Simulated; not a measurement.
# Ge4LiFe6, a composed functional: a self-consistent calculation at fixed positions

Program: an electronic-structure code (development build), plane waves with its own PAW datasets. The cell is a crystal's, with a point defect. It was generated, and needn't be a real material.

## Input

Lengths are in Å, energies in eV and positions fractional. Keys for the starting density, mixing and convergence are left out.

```yaml
crystal:
  lattice:
    - [5.069419, 0.033935, -0.05873]
    - [-2.505321, 4.375978, 0.017512]
    - [-0.095882, -2.946406, 6.443816]
  atoms:
    - { symbol: Ge, position: [0.364973, 0.656419, 0.029391] }
    - { symbol: Ge, position: [0.706575, 0.351236, 0.006986] }
    - { symbol: Li, position: [0.004923, 0.047605, 0.01821] }
    - { symbol: Fe, position: [0.64623, 0.718929, 0.31018] }
    - { symbol: Fe, position: [0.605058, 0.200258, 0.340601] }
    - { symbol: Fe, position: [0.089461, 0.689624, 0.285436] }
    - { symbol: Fe, position: [0.42446, 0.327415, 0.731785] }
    - { symbol: Ge, position: [0.952421, 0.357242, 0.696707] }
    - { symbol: Fe, position: [0.393358, 0.812814, 0.715166] }
    - { symbol: Ge, position: [0.110333, 0.23406, 0.397027] }
    - { symbol: Fe, position: [0.880325, 0.751378, 0.66347] }
kpoints:
  mp_grid: { grid: [4, 5, 3], shift: [0.0, 0.5, 0.5] }
magnetization:
  spin_polarized: false
scf:
  occupations: { method: fermi_dirac }
  lower_state_search: "off"
hamiltonian:
  pseudopotentials: { kind: paw }
  xc: { exchange: rpbe, correlation: pbe }
basis:
  ecutwfc: 420
```

## Result

- Free energy: -44315.4556 eV per cell, -4028.6778 eV per atom (its zero depends on the PAW datasets)
- Energy extrapolated to zero smearing: -44315.1401 eV per cell
- Valence electrons: 155
- k-points at the start of the run: 31
- Spin: not polarised

Electrons near each atom are the smooth valence density's integral over a sphere (radii in Å: Ge 1.40, Li 1.40, Fe 1.40). The spheres may overlap, only waves up to 11 Å⁻¹ are summed, and the values aren't ionic charges.

| Atom | Electrons |
|---|---|
| Ge 1 | 13.48 |
| Ge 2 | 13.49 |
| Li 3 | 3.00 |
| Fe 4 | 16.12 |
| Fe 5 | 15.89 |
| Fe 6 | 16.14 |
| Fe 7 | 16.13 |
| Ge 8 | 13.65 |
| Fe 9 | 16.01 |
| Ge 10 | 13.39 |
| Fe 11 | 15.83 |

Long-wave Fourier components of the smooth valence density, as its integral over the cell times exp(-iG·r), in electrons:

| h k l | d, Å | Re | Im |
|---|---|---|---|
| 0 0 1 | 6.434 | -15.7 | 2.29 |
| 0 1 -1 | 4.288 | -14.7 | 5.94 |
| 1 0 0 | 4.283 | -8.79 | 4.86 |
| 1 -1 0 | 4.274 | -10.4 | -3.47 |
| 1 0 -1 | 4.051 | -21.3 | 0.27 |
| 0 1 0 | 3.990 | -20.8 | 6.21 |
| 1 -1 1 | 3.951 | -8.86 | 4.96 |
| 1 -1 -1 | 3.266 | -10.9 | -0.84 |
| 0 1 -2 | 3.257 | -16.1 | -22.7 |
| 1 0 1 | 3.221 | -5.53 | -3.64 |
| 0 0 2 | 3.217 | -36.4 | 4.26 |
| 1 0 -2 | 2.940 | 3.67 | 8.99 |
| 0 1 1 | 2.892 | -4.48 | -0.86 |
| 1 -1 2 | 2.867 | 1.19 | 11.5 |

This state isn't known to be the ground state.
